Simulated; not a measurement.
# Os4Se8, a composed functional: a self-consistent calculation at fixed positions

Program: an electronic-structure code (development build), plane waves with its own PAW datasets. The cell matches entry 5910034 of the Crystallography Open Database, at 1.006 times its volume per atom.

## Input

Lengths are in Å, energies in eV and positions fractional. Keys for the starting density, mixing and convergence are left out.

```yaml
crystal:
  lattice:
    - [5.942265, 0.0, 0.0]
    - [0.0, 5.942265, 0.0]
    - [0.0, 0.0, 5.942265]
  atoms:
    - { symbol: Os, position: [0.0, 0.0, 0.0] }
    - { symbol: Os, position: [0.5, 0.0, 0.5] }
    - { symbol: Os, position: [0.5, 0.5, 0.0] }
    - { symbol: Os, position: [0.0, 0.5, 0.5] }
    - { symbol: Se, position: [0.384, 0.384, 0.384] }
    - { symbol: Se, position: [0.116, 0.616, 0.884] }
    - { symbol: Se, position: [0.884, 0.116, 0.616] }
    - { symbol: Se, position: [0.616, 0.884, 0.116] }
    - { symbol: Se, position: [0.616, 0.616, 0.616] }
    - { symbol: Se, position: [0.884, 0.384, 0.116] }
    - { symbol: Se, position: [0.116, 0.884, 0.384] }
    - { symbol: Se, position: [0.384, 0.116, 0.884] }
kpoints:
  mp_grid: { grid: [3, 3, 3], shift: [0.0, 0.0, 0.0] }
magnetization:
  spin_polarized: false
scf:
  occupations: { method: methfessel_paxton, width: 0.0512 }
  lower_state_search: "off"
hamiltonian:
  pseudopotentials: { kind: paw }
  xc:
    exchange: { pbe: { weight: 1.0, kappa: 0.459, mu: 0.2007 } }
    correlation: { pbe: { weight: 1.0, beta: 0.0836 } }
basis:
  ecutwfc: 420
```

## Result

- Free energy: -88914.2904 eV per cell, -7409.5242 eV per atom (its zero depends on the PAW datasets)
- Energy extrapolated to zero smearing: -88914.2904 eV per cell
- Valence electrons: 192
- k-points at the start of the run: 4
- Spin: not polarised

Electrons near each atom are the smooth valence density's integral over a sphere (radii in Å: Os 1.40, Se 1.40). The spheres may overlap, only waves up to 11 Å⁻¹ are summed, and the values aren't ionic charges.

| Atom | Electrons |
|---|---|
| Os 1 | 15.12 |
| Os 2 | 15.12 |
| Os 3 | 15.12 |
| Os 4 | 15.12 |
| Se 5 | 15.32 |
| Se 6 | 15.32 |
| Se 7 | 15.32 |
| Se 8 | 15.32 |
| Se 9 | 15.32 |
| Se 10 | 15.32 |
| Se 11 | 15.32 |
| Se 12 | 15.32 |

Long-wave Fourier components of the smooth valence density, as the integral over the cell of the density times exp(-iG·r), in electrons:

| h k l | d, Å | Re | Im |
|---|---|---|---|
| 1 1 1 | 3.431 | 2.43 | 0.00 |
| 1 1 -1 | 3.431 | 2.43 | 0.00 |
| 1 -1 1 | 3.431 | 2.43 | 0.00 |
| 1 -1 -1 | 3.431 | 2.43 | 0.00 |
| 0 0 2 | 2.971 | 45.8 | 0.00 |
| 0 2 0 | 2.971 | 45.8 | 0.00 |
| 2 0 0 | 2.971 | 45.8 | 0.00 |
| 0 2 1 | 2.658 | 52.5 | 0.00 |
| 0 2 -1 | 2.658 | -52.5 | 0.00 |
| 1 0 2 | 2.658 | 52.5 | 0.00 |
| 1 0 -2 | 2.658 | -52.5 | 0.00 |
| 2 1 0 | 2.658 | 52.5 | 0.00 |
| 2 -1 0 | 2.658 | -52.5 | 0.00 |
| 1 1 2 | 2.426 | -36.7 | 0.00 |

This state isn't known to be the ground state.
